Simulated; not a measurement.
# As2Se6Ag6, r2SCAN: a self-consistent calculation at fixed positions

Program: an electronic-structure code (development build), plane waves with its own PAW datasets. The cell is a known structure type with other elements put in, then strained and with its atoms displaced. It was generated, and needn't be a real material.

## Input

Lengths are in Å, energies in eV and positions fractional. Keys for the starting density, mixing and convergence are left out.

```yaml
crystal:
  lattice:
    - [5.852162, 3.411172, 3.131062]
    - [-5.865566, 3.307386, 3.268007]
    - [-0.096583, -6.497756, 2.961434]
  atoms:
    - { symbol: As, position: [0.014057, 0.000624, 0.013842] }
    - { symbol: As, position: [0.518867, 0.487909, 0.469373] }
    - { symbol: Se, position: [0.577576, 0.246285, 0.256739] }
    - { symbol: Se, position: [0.289183, 0.589898, 0.246764] }
    - { symbol: Se, position: [0.225446, 0.311296, 0.588874] }
    - { symbol: Se, position: [0.807383, 0.771085, 0.069836] }
    - { symbol: Se, position: [0.772301, 0.119053, 0.781966] }
    - { symbol: Se, position: [0.0858, 0.798582, 0.760101] }
    - { symbol: Ag, position: [0.463283, 0.283634, 0.924108] }
    - { symbol: Ag, position: [0.936714, 0.51785, 0.320195] }
    - { symbol: Ag, position: [0.258205, 0.950263, 0.447378] }
    - { symbol: Ag, position: [0.420877, 0.78916, 0.990186] }
    - { symbol: Ag, position: [0.811208, 0.984253, 0.464042] }
    - { symbol: Ag, position: [0.987387, 0.41824, 0.798935] }
kpoints:
  mp_grid: { grid: [3, 3, 3], shift: [0.0, 0.0, 0.5] }
magnetization:
  spin_polarized: false
scf:
  occupations: { method: fermi_dirac }
  lower_state_search: "off"
hamiltonian:
  pseudopotentials: { kind: paw }
  xc: r2scan
basis:
  ecutwfc: 500
```

## Result

- Free energy: -88221.6322 eV per cell, -6301.5452 eV per atom (its zero depends on the PAW datasets)
- Energy extrapolated to zero smearing: -88221.6311 eV per cell
- Valence electrons: 240
- k-points at the start of the run: 14
- Spin: not polarised

Electrons near each atom are the smooth valence density's integral over a sphere (radii in Å: As 1.40, Se 1.40, Ag 1.40). The spheres may overlap, only waves up to 11 Å⁻¹ are summed, and the values aren't ionic charges.

| Atom | Electrons |
|---|---|
| As 1 | 14.11 |
| As 2 | 13.92 |
| Se 3 | 15.13 |
| Se 4 | 15.00 |
| Se 5 | 14.91 |
| Se 6 | 15.12 |
| Se 7 | 15.13 |
| Se 8 | 15.05 |
| Ag 9 | 18.01 |
| Ag 10 | 17.83 |
| Ag 11 | 17.82 |
| Ag 12 | 17.88 |
| Ag 13 | 17.97 |
| Ag 14 | 18.01 |

Long-wave Fourier components of the smooth valence density, as its integral over the cell times exp(-iG·r), in electrons:

| h k l | d, Å | Re | Im |
|---|---|---|---|
| 0 1 0 | 6.983 | 1.60 | -2.64 |
| 1 0 0 | 6.891 | 12.4 | -6.18 |
| 0 0 1 | 6.624 | 1.83 | -2.10 |
| 1 -1 0 | 5.857 | -3.03 | -5.35 |
| 1 0 -1 | 5.773 | -10.5 | -13.0 |
| 0 1 -1 | 5.681 | -13.7 | 1.65 |
| 1 -1 -1 | 4.454 | 7.12 | 0.60 |
| 1 1 -1 | 4.446 | -0.33 | 3.88 |
| 1 -1 1 | 4.324 | -15.0 | -1.83 |
| 1 1 0 | 4.304 | 19.1 | 32.4 |
| 0 1 1 | 4.240 | 24.2 | 28.4 |
| 1 0 1 | 4.163 | -1.47 | 29.8 |
| 1 -2 0 | 3.575 | 23.1 | 3.19 |
| 2 0 -1 | 3.550 | 27.6 | 3.92 |

This state isn't known to be the ground state.
